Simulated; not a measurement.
# LaFeO2, revPBE with spin-orbit coupling: a self-consistent calculation at fixed positions

Program: an electronic-structure code (development build), plane waves with its own PAW datasets. The cell is a known structure type with other elements put in, then strained and with its atoms displaced. It was generated, and needn't be a real material.

## Input

Lengths are in Å, energies in eV and positions fractional. Keys for the starting density, mixing and convergence are left out.

```yaml
crystal:
  lattice:
    - [4.084036, -0.011655, 0.010619]
    - [-0.011655, 4.062795, 0.013452]
    - [0.009245, 0.011712, 3.532705]
  atoms:
    - { symbol: La, position: [0.492257, 0.464565, 0.55329] }
    - { symbol: Fe, position: [0.002142, 0.981486, 0.050352], spin: 4, spin_axis: [0.00262, 0.00332, 0.99999] }
    - { symbol: O, position: [0.527445, 0.977963, 0.984452] }
    - { symbol: O, position: [0.045695, 0.477111, 0.025646] }
kpoints:
  mp_grid: { grid: [5, 5, 5], shift: [0.5, 0.5, 0.0] }
magnetization:
  noncollinear: true
  spin_orbit: true
scf:
  occupations: { method: fermi_dirac }
hamiltonian:
  pseudopotentials: { kind: paw_fr }
  xc: revpbe
basis:
  ecutwfc: 420
```

## Result

- Free energy: -11886.9489 eV per cell, -2971.7372 eV per atom (its zero depends on the PAW datasets)
- Energy extrapolated to zero smearing: -11886.8964 eV per cell
- Valence electrons: 39
- k-points at the start of the run: 125
- Spin: spinor wavefunctions
- Total spin moment of the cell: about (2.8, 0.8, 0.1) μB

Electrons near each atom are the smooth valence density's integral over a sphere (radii in Å: La 1.40, Fe 1.40, O 0.95). The spheres may overlap, only waves up to 11 Å⁻¹ are summed, and the values aren't ionic charges. The spin moments are the program's own, under a smooth weight round each atom that overlaps its neighbours', so an atom can show some of a neighbour's spin and they needn't add up to the total.

| Atom | Electrons | Spin moment (x, y, z), μB |
|---|---|---|
| La 1 | 8.21 | -0.06, -0.02, 0.00 |
| Fe 2 | 15.72 | 2.65, 0.74, 0.12 |
| O 3 | 5.66 | 0.26, 0.07, 0.01 |
| O 4 | 5.66 | 0.25, 0.07, 0.01 |

Long-wave Fourier components of the smooth valence density, as its integral over the cell times exp(-iG·r), in electrons:

| h k l | d, Å | Re | Im |
|---|---|---|---|
| 1 0 0 | 4.084 | 6.92 | -1.08 |
| 0 1 0 | 4.063 | 7.14 | 0.15 |
| 0 0 1 | 3.533 | 16.5 | -2.43 |
| 1 -1 0 | 2.889 | 6.66 | 1.09 |
| 1 1 0 | 2.872 | 6.00 | 2.93 |
| 1 0 1 | 2.679 | 12.7 | -5.85 |
| 0 1 1 | 2.675 | 13.5 | -1.44 |
| 1 0 -1 | 2.665 | 13.2 | 4.95 |
| 0 1 -1 | 2.657 | 12.4 | 5.05 |
| 1 1 1 | 2.238 | 0.17 | -1.01 |
| 1 -1 -1 | 2.237 | 0.48 | 3.73 |
| 1 -1 1 | 2.235 | 0.25 | -0.30 |
| 1 1 -1 | 2.219 | -0.15 | 3.01 |
| 2 0 0 | 2.042 | 15.7 | -2.82 |

This state isn't known to be the ground state.
